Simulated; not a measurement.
# K4I3ClBe, BLYP: a self-consistent calculation at fixed positions

Program: an electronic-structure code (development build), plane waves with its own PAW datasets. The cell is a crystal's, with a point defect. It was generated, and needn't be a real material.

## Input

Lengths are in Å, energies in eV and positions fractional. Keys for the starting density, mixing and convergence are left out.

```yaml
crystal:
  lattice:
    - [7.132403, -0.007444, -0.015297]
    - [-0.007444, 7.130801, 0.011189]
    - [-0.015297, 0.011189, 7.113975]
  atoms:
    - { symbol: K, position: [0.006972, 0.999224, 0.027209] }
    - { symbol: K, position: [0.502947, 0.507056, 0.021662] }
    - { symbol: K, position: [0.489671, 0.989153, 0.491881] }
    - { symbol: K, position: [0.004444, 0.49341, 0.505863] }
    - { symbol: I, position: [0.985319, 0.508801, 0.985977] }
    - { symbol: I, position: [0.99652, 0.993623, 0.492437] }
    - { symbol: I, position: [0.505216, 0.003101, 0.00431] }
    - { symbol: Cl, position: [0.492841, 0.502474, 0.499482] }
    - { symbol: Be, position: [0.74091, 0.243723, 0.727868] }
kpoints:
  mp_grid: { grid: [3, 3, 3], shift: [0.0, 0.0, 0.5] }
magnetization:
  spin_polarized: false
scf:
  occupations: { method: fermi_dirac }
  lower_state_search: "off"
hamiltonian:
  pseudopotentials: { kind: paw }
  xc: blyp
total_charge: -1
basis:
  ecutwfc: 420
```

## Result

- Free energy: -29946.7479 eV per cell, -3327.4164 eV per atom (its zero depends on the PAW datasets)
- Energy extrapolated to zero smearing: -29946.6820 eV per cell
- Valence electrons: 97
- k-points at the start of the run: 14
- Spin: not polarised

Electrons near each atom are the smooth valence density's integral over a sphere (radii in Å: K 1.40, I 1.40, Cl 1.28, Be 1.31). The spheres may overlap, only waves up to 11 Å⁻¹ are summed, and the values aren't ionic charges.

| Atom | Electrons |
|---|---|
| K 1 | 7.85 |
| K 2 | 7.83 |
| K 3 | 7.85 |
| K 4 | 7.84 |
| I 5 | 15.16 |
| I 6 | 15.17 |
| I 7 | 15.16 |
| Cl 8 | 6.17 |
| Be 9 | 1.41 |

Long-wave Fourier components of the smooth valence density, as its integral over the cell times exp(-iG·r), in electrons:

| h k l | d, Å | Re | Im |
|---|---|---|---|
| 1 0 0 | 7.132 | 8.88 | 2.70 |
| 0 1 0 | 7.131 | 9.09 | 0.22 |
| 0 0 1 | 7.114 | 8.54 | -0.67 |
| 1 -1 0 | 5.048 | -9.60 | -1.48 |
| 1 0 -1 | 5.048 | -6.81 | 0.72 |
| 0 1 1 | 5.044 | -6.72 | -2.87 |
| 1 1 0 | 5.037 | -6.79 | -0.34 |
| 0 1 -1 | 5.028 | -9.67 | 3.28 |
| 1 0 1 | 5.026 | -9.94 | 3.21 |
| 1 -1 -1 | 4.127 | -17.9 | 1.91 |
| 1 1 -1 | 4.113 | -18.0 | 1.74 |
| 1 1 1 | 4.110 | -18.3 | -2.68 |
| 1 -1 1 | 4.107 | -17.6 | -6.59 |
| 2 0 0 | 3.566 | 61.2 | 1.89 |

This state isn't known to be the ground state.
